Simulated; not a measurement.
# Sn8Ru2Li2, PBE: a self-consistent calculation at fixed positions

Program: an electronic-structure code (development build), plane waves with its own PAW datasets. The cell is strained, with displaced atoms. It was generated, and needn't be a real material.

## Input

Lengths are in Å, energies in eV and positions fractional. Keys for the starting density, mixing and convergence are left out.

```yaml
crystal:
  lattice:
    - [0.058665, 6.565878, 0.022341]
    - [6.409994, 0.058665, -0.102257]
    - [3.320518, 3.293441, -5.466219]
  atoms:
    - { symbol: Sn, position: [0.658307, 0.483197, 0.330911] }
    - { symbol: Sn, position: [0.533538, 0.997017, 0.250001] }
    - { symbol: Sn, position: [0.082738, 0.239352, 0.253485] }
    - { symbol: Sn, position: [0.196729, 0.697899, 0.283152] }
    - { symbol: Sn, position: [0.817196, 0.267145, 0.786218] }
    - { symbol: Sn, position: [0.985727, 0.768503, 0.724388] }
    - { symbol: Sn, position: [0.464676, 0.957705, 0.784496] }
    - { symbol: Sn, position: [0.312767, 0.551622, 0.69251] }
    - { symbol: Ru, position: [0.271145, 0.253807, 0.509548] }
    - { symbol: Ru, position: [0.743549, 0.731639, 0.497856] }
    - { symbol: Li, position: [0.027017, 0.931553, 0.010158] }
    - { symbol: Li, position: [0.469508, 0.447841, 0.015062] }
kpoints:
  mp_grid: { grid: [3, 4, 4], shift: [0.5, 0.5, 0.0] }
magnetization:
  spin_polarized: false
scf:
  occupations: { method: fermi_dirac }
  lower_state_search: "off"
hamiltonian:
  pseudopotentials: { kind: paw }
  xc: pbe
basis:
  ecutwfc: 420
```

## Result

- Free energy: -60358.2258 eV per cell, -5029.8522 eV per atom (its zero depends on the PAW datasets)
- Energy extrapolated to zero smearing: -60358.1548 eV per cell
- Valence electrons: 150
- k-points at the start of the run: 24
- Spin: not polarised

Electrons near each atom are the smooth valence density's integral over a sphere (radii in Å: Sn 1.40, Ru 1.40, Li 1.40). The spheres may overlap, only waves up to 11 Å⁻¹ are summed, and the values aren't ionic charges.

| Atom | Electrons |
|---|---|
| Sn 1 | 12.56 |
| Sn 2 | 12.54 |
| Sn 3 | 12.33 |
| Sn 4 | 12.53 |
| Sn 5 | 12.43 |
| Sn 6 | 12.43 |
| Sn 7 | 12.36 |
| Sn 8 | 12.66 |
| Ru 9 | 15.43 |
| Ru 10 | 15.34 |
| Li 11 | 3.13 |
| Li 12 | 3.28 |

Long-wave Fourier components of the smooth valence density, as its integral over the cell times exp(-iG·r), in electrons:

| h k l | d, Å | Re | Im |
|---|---|---|---|
| 1 0 0 | 5.635 | -5.67 | -7.03 |
| 1 0 1 | 5.598 | -0.63 | 5.93 |
| 0 1 1 | 5.595 | 6.76 | -4.02 |
| 0 1 0 | 5.441 | -4.57 | 5.23 |
| 0 0 1 | 5.424 | -31.4 | 0.49 |
| 1 1 1 | 4.628 | 5.72 | 4.57 |
| 1 -1 0 | 4.544 | 1.35 | 1.72 |
| 1 1 2 | 3.552 | -3.23 | 4.89 |
| 1 -1 -1 | 3.532 | -22.7 | 8.98 |
| 1 1 0 | 3.490 | -11.9 | 0.78 |
| 1 -1 1 | 3.437 | -23.0 | -2.24 |
| 2 0 1 | 3.283 | -12.4 | 4.65 |
| 0 2 1 | 3.203 | 11.9 | 3.44 |
| 0 1 2 | 3.193 | -1.55 | -2.98 |

This state isn't known to be the ground state.
